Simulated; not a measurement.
# Si2Pt2Th, PBE: a self-consistent calculation at fixed positions

Program: an electronic-structure code (development build), plane waves with its own PAW datasets. The cell matches entry 1538199 of the Crystallography Open Database, at 0.987 times its volume per atom.

## Input

Lengths are in Å, energies in eV and positions fractional. Keys for the starting density, mixing and convergence are left out.

```yaml
crystal:
  lattice:
    - [0.0, 4.235979, 0.0]
    - [4.235979, 0.0, 0.0]
    - [2.11799, 2.11799, -4.870217]
  atoms:
    - { symbol: Si, position: [0.375, 0.375, 0.25] }
    - { symbol: Si, position: [0.625, 0.625, 0.75] }
    - { symbol: Pt, position: [0.75, 0.25, 0.5] }
    - { symbol: Pt, position: [0.25, 0.75, 0.5] }
    - { symbol: Th, position: [0.0, 0.0, 0.0] }
kpoints:
  mp_grid: { grid: [5, 5, 4], shift: [0.5, 0.5, 0.5] }
magnetization:
  spin_polarized: false
scf:
  occupations: { method: fermi_dirac }
  lower_state_search: "off"
hamiltonian:
  pseudopotentials: { kind: paw }
  xc: pbe
basis:
  ecutwfc: 420
```

## Result

- Free energy: -39556.3423 eV per cell, -7911.2685 eV per atom (its zero depends on the PAW datasets)
- Energy extrapolated to zero smearing: -39556.3039 eV per cell
- Valence electrons: 56
- k-points at the start of the run: 30
- Spin: not polarised

Electrons near each atom are the smooth valence density's integral over a sphere (radii in Å: Si 1.40, Pt 1.40, Th 1.40). The spheres may overlap, only waves up to 11 Å⁻¹ are summed, and the values aren't ionic charges.

| Atom | Electrons |
|---|---|
| Si 1 | 3.89 |
| Si 2 | 3.89 |
| Pt 3 | 17.31 |
| Pt 4 | 17.31 |
| Th 5 | 8.54 |

Long-wave Fourier components of the smooth valence density, as its integral over the cell times exp(-iG·r), in electrons:

| h k l | d, Å | Re | Im |
|---|---|---|---|
| 0 0 1 | 4.870 | -21.8 | 0.00 |
| 0 1 0 | 3.885 | 3.17 | 0.00 |
| 0 1 1 | 3.885 | 3.17 | 0.00 |
| 1 0 0 | 3.885 | 3.17 | 0.00 |
| 1 0 1 | 3.885 | 3.17 | 0.00 |
| 1 1 1 | 2.995 | -15.9 | 0.00 |
| 1 -1 0 | 2.995 | -15.9 | 0.00 |
| 0 1 -1 | 2.577 | 3.45 | 0.00 |
| 1 0 -1 | 2.577 | 3.45 | 0.00 |
| 0 1 2 | 2.577 | 3.46 | 0.00 |
| 1 0 2 | 2.577 | 3.46 | 0.00 |
| 1 1 0 | 2.551 | 20.8 | 0.00 |
| 1 1 2 | 2.551 | 20.8 | 0.00 |
| 1 -1 1 | 2.551 | 20.8 | 0.00 |

This state isn't known to be the ground state.
